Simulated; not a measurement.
# Pd2InLu, a composed functional: a self-consistent calculation at fixed positions

Program: an electronic-structure code (development build), plane waves with its own PAW datasets. The cell is a known structure type with other elements put in, then strained and with its atoms displaced. It was generated, and needn't be a real material.

## Input

Lengths are in Å, energies in eV and positions fractional. Keys for the starting density, mixing and convergence are left out.

```yaml
crystal:
  lattice:
    - [-0.008631, 3.230097, 3.211898]
    - [3.405671, -0.030266, 3.233533]
    - [3.233556, 3.079618, 0.141849]
  atoms:
    - { symbol: Pd, position: [0.248866, 0.339764, 0.165748] }
    - { symbol: Pd, position: [0.79664, 0.747622, 0.677252] }
    - { symbol: In, position: [0.043715, 0.024704, 0.009895] }
    - { symbol: Lu, position: [0.564747, 0.495446, 0.460795] }
kpoints:
  mp_grid: { grid: [5, 5, 5], shift: [0.5, 0.0, 0.0] }
magnetization:
  spin_polarized: false
scf:
  occupations: { method: fermi_dirac }
  lower_state_search: "off"
hamiltonian:
  pseudopotentials: { kind: paw }
  xc:
    exchange: { pbe: { weight: 1.0, kappa: 0.879, mu: 0.2069 } }
    correlation: lyp
basis:
  ecutwfc: 420
```

## Result

- Free energy: -34214.9426 eV per cell, -8553.7357 eV per atom (its zero depends on the PAW datasets)
- Energy extrapolated to zero smearing: -34214.9103 eV per cell
- Valence electrons: 74
- k-points at the start of the run: 63
- Spin: not polarised

Electrons near each atom are the smooth valence density's integral over a sphere (radii in Å: Pd 1.40, In 1.40, Lu 1.40). The spheres may overlap, only waves up to 11 Å⁻¹ are summed, and the values aren't ionic charges.

| Atom | Electrons |
|---|---|
| Pd 1 | 17.65 |
| Pd 2 | 17.67 |
| In 3 | 11.94 |
| Lu 4 | 23.28 |

Long-wave Fourier components of the smooth valence density, as its integral over the cell times exp(-iG·r), in electrons:

| h k l | d, Å | Re | Im |
|---|---|---|---|
| 0 1 0 | 3.787 | -17.9 | 0.17 |
| 1 0 0 | 3.761 | -5.05 | 4.63 |
| 1 1 1 | 3.749 | -8.42 | -1.50 |
| 0 0 1 | 3.532 | -8.77 | -4.66 |
| 0 1 1 | 3.317 | 1.76 | -2.15 |
| 1 0 1 | 3.164 | 2.55 | -13.7 |
| 1 1 0 | 3.147 | 1.65 | -0.07 |
| 1 -1 0 | 2.358 | 35.6 | -4.66 |
| 1 2 1 | 2.345 | 35.7 | -8.34 |
| 2 1 1 | 2.278 | 33.8 | -12.3 |
| 1 1 2 | 2.227 | 32.8 | 7.97 |
| 1 0 -1 | 2.226 | 30.0 | -19.7 |
| 0 1 -1 | 2.188 | 30.1 | -14.5 |
| 0 2 1 | 2.037 | 0.13 | -6.01 |

This state isn't known to be the ground state.
